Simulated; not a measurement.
# Li3LaBi2, r2SCAN: a self-consistent calculation at fixed positions

Program: an electronic-structure code (development build), plane waves with its own PAW datasets. The cell matches entry 2020120 of the Crystallography Open Database, at 1.033 times its volume per atom.

## Input

Lengths are in Å, energies in eV and positions fractional. Keys for the starting density, mixing and convergence are left out.

```yaml
crystal:
  lattice:
    - [4.751716, 0.0, 0.0]
    - [-2.375858, 4.115111, 0.0]
    - [0.0, 0.0, 7.624477]
  atoms:
    - { symbol: Li, position: [0.3333, 0.6667, 0.646] }
    - { symbol: Li, position: [0.6667, 0.3333, 0.354] }
    - { symbol: Li, position: [0.0, 0.0, 0.5] }
    - { symbol: La, position: [0.0, 0.0, 0.0] }
    - { symbol: Bi, position: [0.3333, 0.6667, 0.25575] }
    - { symbol: Bi, position: [0.6667, 0.3333, 0.74425] }
kpoints:
  mp_grid: { grid: [5, 5, 3], shift: [0.0, 0.0, 0.5] }
magnetization:
  spin_polarized: false
scf:
  occupations: { method: fermi_dirac }
  lower_state_search: "off"
hamiltonian:
  pseudopotentials: { kind: paw }
  xc: r2scan
basis:
  ecutwfc: 500
```

## Result

- Free energy: -31707.4897 eV per cell, -5284.5816 eV per atom (its zero depends on the PAW datasets)
- Energy extrapolated to zero smearing: -31707.4871 eV per cell
- Valence electrons: 50
- k-points at the start of the run: 24
- Spin: not polarised

Electrons near each atom are the smooth valence density's integral over a sphere (radii in Å: Li 1.40, La 1.40, Bi 1.40). The spheres may overlap, only waves up to 11 Å⁻¹ are summed, and the values aren't ionic charges.

| Atom | Electrons |
|---|---|
| Li 1 | 2.67 |
| Li 2 | 2.67 |
| Li 3 | 2.44 |
| La 4 | 8.11 |
| Bi 5 | 13.05 |
| Bi 6 | 13.05 |

Long-wave Fourier components of the smooth valence density, as its integral over the cell times exp(-iG·r), in electrons:

| h k l | d, Å | Re | Im |
|---|---|---|---|
| 0 0 1 | 7.625 | 2.19 | 0.00 |
| 0 1 0 | 4.115 | -4.56 | 0.00 |
| 1 0 0 | 4.115 | -4.56 | 0.00 |
| 1 -1 0 | 4.115 | -4.57 | 0.00 |
| 0 0 2 | 3.812 | -13.4 | 0.00 |
| 0 1 1 | 3.621 | 18.5 | 0.00 |
| 0 1 -1 | 3.621 | -8.96 | 0.00 |
| 1 0 1 | 3.621 | -8.96 | 0.00 |
| 1 0 -1 | 3.621 | 18.5 | 0.00 |
| 1 -1 1 | 3.621 | 18.5 | 0.00 |
| 1 -1 -1 | 3.621 | -8.95 | 0.00 |
| 0 1 2 | 2.797 | 15.0 | 0.00 |
| 0 1 -2 | 2.797 | 10.8 | 0.00 |
| 1 0 2 | 2.797 | 10.8 | 0.00 |

This state isn't known to be the ground state.
